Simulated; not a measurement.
# Re8U4, PBE: a self-consistent calculation at fixed positions

Program: an electronic-structure code (development build), plane waves with its own PAW datasets. The cell matches entry 2310213 of the Crystallography Open Database, at 1.015 times its volume per atom.

## Input

Lengths are in Å, energies in eV and positions fractional. Keys for the starting density, mixing and convergence are left out.

```yaml
crystal:
  lattice:
    - [5.460772, 0.0, 0.0]
    - [-2.730386, 4.729171, 0.0]
    - [0.0, 0.0, 8.604761]
  atoms:
    - { symbol: Re, position: [0.0, 0.0, 0.0] }
    - { symbol: Re, position: [0.0, 0.0, 0.5] }
    - { symbol: U, position: [0.3333, 0.6667, 0.063] }
    - { symbol: U, position: [0.6666, 0.3333, 0.563] }
    - { symbol: U, position: [0.3333, 0.6667, 0.437] }
    - { symbol: U, position: [0.6667, 0.3334, 0.937] }
    - { symbol: Re, position: [0.833, 0.666, 0.25] }
    - { symbol: Re, position: [0.167, 0.833, 0.75] }
    - { symbol: Re, position: [0.334, 0.167, 0.25] }
    - { symbol: Re, position: [0.167, 0.334, 0.75] }
    - { symbol: Re, position: [0.833, 0.167, 0.25] }
    - { symbol: Re, position: [0.666, 0.833, 0.75] }
kpoints:
  mp_grid: { grid: [4, 4, 2], shift: [0.0, 0.0, 0.5] }
magnetization:
  spin_polarized: false
scf:
  occupations: { method: methfessel_paxton, width: 0.1494 }
  lower_state_search: "off"
hamiltonian:
  pseudopotentials: { kind: paw }
  xc: pbe
basis:
  ecutwfc: 420
```

## Result

- Free energy: -143305.8183 eV per cell, -11942.1515 eV per atom (its zero depends on the PAW datasets)
- Energy extrapolated to zero smearing: -143305.8161 eV per cell
- Valence electrons: 176
- k-points at the start of the run: 10
- Spin: not polarised

Electrons near each atom are the smooth valence density's integral over a sphere (radii in Å: Re 1.40, U 1.40). The spheres may overlap, only waves up to 11 Å⁻¹ are summed, and the values aren't ionic charges.

| Atom | Electrons |
|---|---|
| Re 1 | 13.87 |
| Re 2 | 13.87 |
| U 3 | 10.99 |
| U 4 | 10.99 |
| U 5 | 10.99 |
| U 6 | 10.99 |
| Re 7 | 13.84 |
| Re 8 | 13.84 |
| Re 9 | 13.84 |
| Re 10 | 13.84 |
| Re 11 | 13.84 |
| Re 12 | 13.84 |

Long-wave Fourier components of the smooth valence density, as the integral over the cell of the density times exp(-iG·r), in electrons:

| h k l | d, Å | Re | Im |
|---|---|---|---|
| 0 1 0 | 4.729 | 15.9 | 0.00 |
| 1 0 0 | 4.729 | 15.9 | 0.00 |
| 1 -1 0 | 4.729 | 15.9 | -0.01 |
| 0 0 2 | 4.302 | -19.9 | 0.00 |
| 0 1 1 | 4.144 | -7.66 | 0.00 |
| 0 1 -1 | 4.144 | 7.66 | 0.00 |
| 1 0 1 | 4.144 | 7.66 | 0.00 |
| 1 0 -1 | 4.144 | -7.66 | 0.00 |
| 1 -1 1 | 4.144 | -7.66 | 0.00 |
| 1 -1 -1 | 4.144 | 7.66 | 0.00 |
| 0 1 2 | 3.183 | 0.56 | 0.00 |
| 0 1 -2 | 3.183 | 0.56 | 0.00 |
| 1 0 2 | 3.183 | 0.56 | 0.00 |
| 1 0 -2 | 3.183 | 0.56 | 0.00 |

This state isn't known to be the ground state.
